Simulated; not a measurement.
# F6TiNi, PBEsol with spin-orbit coupling: a self-consistent calculation at fixed positions

Program: an electronic-structure code (development build), plane waves with its own PAW datasets. The cell is a known structure type with other elements put in, at an estimated volume. It was generated, and needn't be a real material.

## Input

Lengths are in Å, energies in eV and positions fractional. Keys for the starting density, mixing and convergence are left out.

```yaml
crystal:
  lattice:
    - [4.84330805, 0.0, 0.0]
    - [-2.42165452, 4.1944296, 0.0]
    - [-2.42165452, 1.3981432, 4.61271696]
  atoms:
    - { symbol: F, position: [0.248, 0.085, 0.787] }
    - { symbol: F, position: [0.915, 0.376, 0.787] }
    - { symbol: F, position: [0.624, 0.752, 0.787] }
    - { symbol: F, position: [0.752, 0.915, 0.213] }
    - { symbol: F, position: [0.085, 0.624, 0.213] }
    - { symbol: F, position: [0.376, 0.248, 0.213] }
    - { symbol: Ti, position: [0.5, 0.5, 0.5], spin: 1, spin_axis: [-0.44894, 0.2592, 0.85514] }
    - { symbol: Ni, position: [0.0, 0.0, 0.0], spin: 2, spin_axis: [-0.44894, 0.2592, 0.85514] }
kpoints:
  mp_grid: { grid: [5, 5, 4], shift: [0.5, 0.5, 0.0] }
magnetization:
  noncollinear: true
  spin_orbit: true
scf:
  occupations: { method: fermi_dirac, width: 0.0157 }
hamiltonian:
  pseudopotentials: { kind: paw_fr }
  xc: pbesol
basis:
  ecutwfc: 420
```

## Result

- Free energy: -13084.1095 eV per cell, -1635.5137 eV per atom (its zero depends on the PAW datasets)
- Energy extrapolated to zero smearing: -13084.1095 eV per cell
- Valence electrons: 72
- k-points at the start of the run: 51
- Spin: spinor wavefunctions
- Total spin moment of the cell: about (-0.9, 0.5, 1.7) μB

Electrons near each atom are the smooth valence density's integral over a sphere (radii in Å: F 0.96, Ti 1.40, Ni 1.38). The spheres may overlap, only waves up to 11 Å⁻¹ are summed, and the values aren't ionic charges. The spin moments are the program's own, under a smooth weight round each atom that overlaps its neighbours', so an atom can show some of a neighbour's spin and they needn't add up to the total.

| Atom | Electrons | Spin moment (x, y, z), μB |
|---|---|---|
| F 1 | 6.71 | -0.06, 0.04, 0.12 |
| F 2 | 6.71 | -0.06, 0.04, 0.12 |
| F 3 | 6.71 | -0.06, 0.04, 0.12 |
| F 4 | 6.71 | -0.06, 0.04, 0.12 |
| F 5 | 6.71 | -0.06, 0.04, 0.12 |
| F 6 | 6.71 | -0.06, 0.04, 0.12 |
| Ti 7 | 10.73 | -0.16, 0.09, 0.31 |
| Ni 8 | 19.60 | -0.58, 0.34, 1.11 |

Long-wave Fourier components of the smooth valence density, as its integral over the cell times exp(-iG·r), in electrons:

| h k l | d, Å | Re | Im |
|---|---|---|---|
| 0 0 1 | 4.613 | 15.2 | 0.00 |
| 0 1 0 | 4.014 | 8.41 | 0.00 |
| 1 -1 -1 | 4.014 | 8.41 | 0.00 |
| 1 0 0 | 4.014 | 8.41 | 0.00 |
| 0 1 1 | 3.587 | 25.1 | 0.00 |
| 1 -1 0 | 3.587 | 25.1 | 0.00 |
| 1 0 -1 | 3.587 | 25.1 | 0.00 |
| 0 1 -1 | 2.669 | 17.3 | 0.00 |
| 1 -1 -2 | 2.669 | 17.3 | 0.00 |
| 1 0 1 | 2.669 | 17.3 | 0.00 |
| 1 -2 -1 | 2.422 | 4.05 | 0.00 |
| 1 1 0 | 2.422 | 4.05 | 0.00 |
| 2 -1 -1 | 2.422 | 4.05 | 0.00 |
| 0 1 2 | 2.310 | 5.49 | 0.00 |

This state isn't known to be the ground state.
